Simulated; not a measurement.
# CHf, a composed functional: a self-consistent calculation at fixed positions

Program: an electronic-structure code (development build), plane waves with its own PAW datasets. The cell matches entry 9008641 of the Crystallography Open Database, at 1.143 times its volume per atom.

## Input

Lengths are in Å, energies in eV and positions fractional. Keys for the starting density, mixing and convergence are left out.

```yaml
crystal:
  lattice:
    - [0.0, 2.330357, 2.330357]
    - [2.330357, 0.0, 2.330357]
    - [2.330357, 2.330357, 0.0]
  atoms:
    - { symbol: C, position: [0.0, 0.0, 0.0] }
    - { symbol: Hf, position: [0.5, 0.5, 0.5] }
kpoints:
  mp_grid: { grid: [7, 7, 7], shift: [0.0, 0.0, 0.0] }
magnetization:
  spin_polarized: false
scf:
  occupations: { method: fermi_dirac, width: 0.0172 }
  lower_state_search: "off"
hamiltonian:
  pseudopotentials: { kind: paw }
  xc: { exchange: rpw86, correlation: pbe }
basis:
  ecutwfc: 420
```

## Result

- Free energy: -16048.7900 eV per cell, -8024.3950 eV per atom (its zero depends on the PAW datasets)
- Energy extrapolated to zero smearing: -16048.7893 eV per cell
- Valence electrons: 30
- k-points at the start of the run: 20
- Spin: not polarised

Electrons near each atom are the smooth valence density's integral over a sphere (radii in Å: C 1.06, Hf 1.40). The spheres may overlap, only waves up to 11 Å⁻¹ are summed, and the values aren't ionic charges.

| Atom | Electrons |
|---|---|
| C 1 | 3.93 |
| Hf 2 | 24.22 |

Long-wave Fourier components of the smooth valence density, as its integral over the cell times exp(-iG·r), in electrons:

| h k l | d, Å | Re | Im |
|---|---|---|---|
| 0 0 1 | 2.691 | -13.9 | 0.00 |
| 0 1 0 | 2.691 | -13.9 | 0.00 |
| 1 0 0 | 2.691 | -13.9 | 0.00 |
| 1 1 1 | 2.691 | -13.9 | 0.00 |
| 0 1 1 | 2.330 | 16.0 | 0.00 |
| 1 0 1 | 2.330 | 16.0 | 0.00 |
| 1 1 0 | 2.330 | 16.0 | 0.00 |
| 0 1 -1 | 1.648 | 9.90 | 0.00 |
| 1 0 -1 | 1.648 | 9.90 | 0.00 |
| 1 1 2 | 1.648 | 9.90 | 0.00 |
| 1 -1 0 | 1.648 | 9.90 | 0.00 |
| 1 2 1 | 1.648 | 9.90 | 0.00 |
| 2 1 1 | 1.648 | 9.90 | 0.00 |
| 0 1 2 | 1.405 | -6.53 | 0.00 |

This state isn't known to be the ground state.
